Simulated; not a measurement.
# Ga2CaAl2, PBE: a self-consistent calculation at fixed positions

Program: an electronic-structure code (development build), plane waves with its own PAW datasets. The cell is strained, with displaced atoms. It was generated, and needn't be a real material.

## Input

Lengths are in Å, energies in eV and positions fractional. Keys for the starting density, mixing and convergence are left out.

```yaml
crystal:
  lattice:
    - [0.000783, 4.341929, -0.009016]
    - [4.298521, 0.000783, -0.01046]
    - [2.163118, 2.182963, -5.619434]
  atoms:
    - { symbol: Ga, position: [0.394316, 0.432117, 0.224969] }
    - { symbol: Ga, position: [0.63489, 0.630145, 0.75983] }
    - { symbol: Ca, position: [0.00656, 0.926451, 0.042198] }
    - { symbol: Al, position: [0.782509, 0.288992, 0.489826] }
    - { symbol: Al, position: [0.227141, 0.76057, 0.483515] }
kpoints:
  mp_grid: { grid: [5, 5, 3], shift: [0.0, 0.0, 0.5] }
magnetization:
  spin_polarized: false
scf:
  occupations: { method: fermi_dirac }
  lower_state_search: "off"
hamiltonian:
  pseudopotentials: { kind: paw }
  xc: pbe
basis:
  ecutwfc: 420
```

## Result

- Free energy: -10459.0878 eV per cell, -2091.8176 eV per atom (its zero depends on the PAW datasets)
- Energy extrapolated to zero smearing: -10459.0599 eV per cell
- Valence electrons: 42
- k-points at the start of the run: 38
- Spin: not polarised

Electrons near each atom are the smooth valence density's integral over a sphere (radii in Å: Ga 1.40, Ca 1.40, Al 1.40). The spheres may overlap, only waves up to 11 Å⁻¹ are summed, and the values aren't ionic charges.

| Atom | Electrons |
|---|---|
| Ga 1 | 12.26 |
| Ga 2 | 12.15 |
| Ca 3 | 8.44 |
| Al 4 | 2.09 |
| Al 5 | 2.10 |

Long-wave Fourier components of the smooth valence density, as its integral over the cell times exp(-iG·r), in electrons:

| h k l | d, Å | Re | Im |
|---|---|---|---|
| 0 0 1 | 5.610 | 6.51 | -2.34 |
| 1 0 1 | 4.055 | -9.86 | -1.43 |
| 1 0 0 | 4.044 | -7.84 | 1.10 |
| 0 1 1 | 4.021 | -6.78 | 3.42 |
| 0 1 0 | 4.008 | -10.7 | 6.44 |
| 1 1 1 | 3.055 | 22.3 | -3.36 |
| 1 -1 0 | 3.054 | 22.0 | -1.01 |
| 1 0 2 | 2.839 | 14.6 | -2.81 |
| 0 1 2 | 2.828 | 16.9 | -1.54 |
| 1 0 -1 | 2.828 | 15.6 | -0.30 |
| 0 1 -1 | 2.815 | 12.4 | 1.41 |
| 0 0 2 | 2.805 | -11.9 | -4.20 |
| 1 1 2 | 2.690 | 5.91 | -0.64 |
| 1 -1 -1 | 2.683 | 4.96 | -1.17 |

This state isn't known to be the ground state.
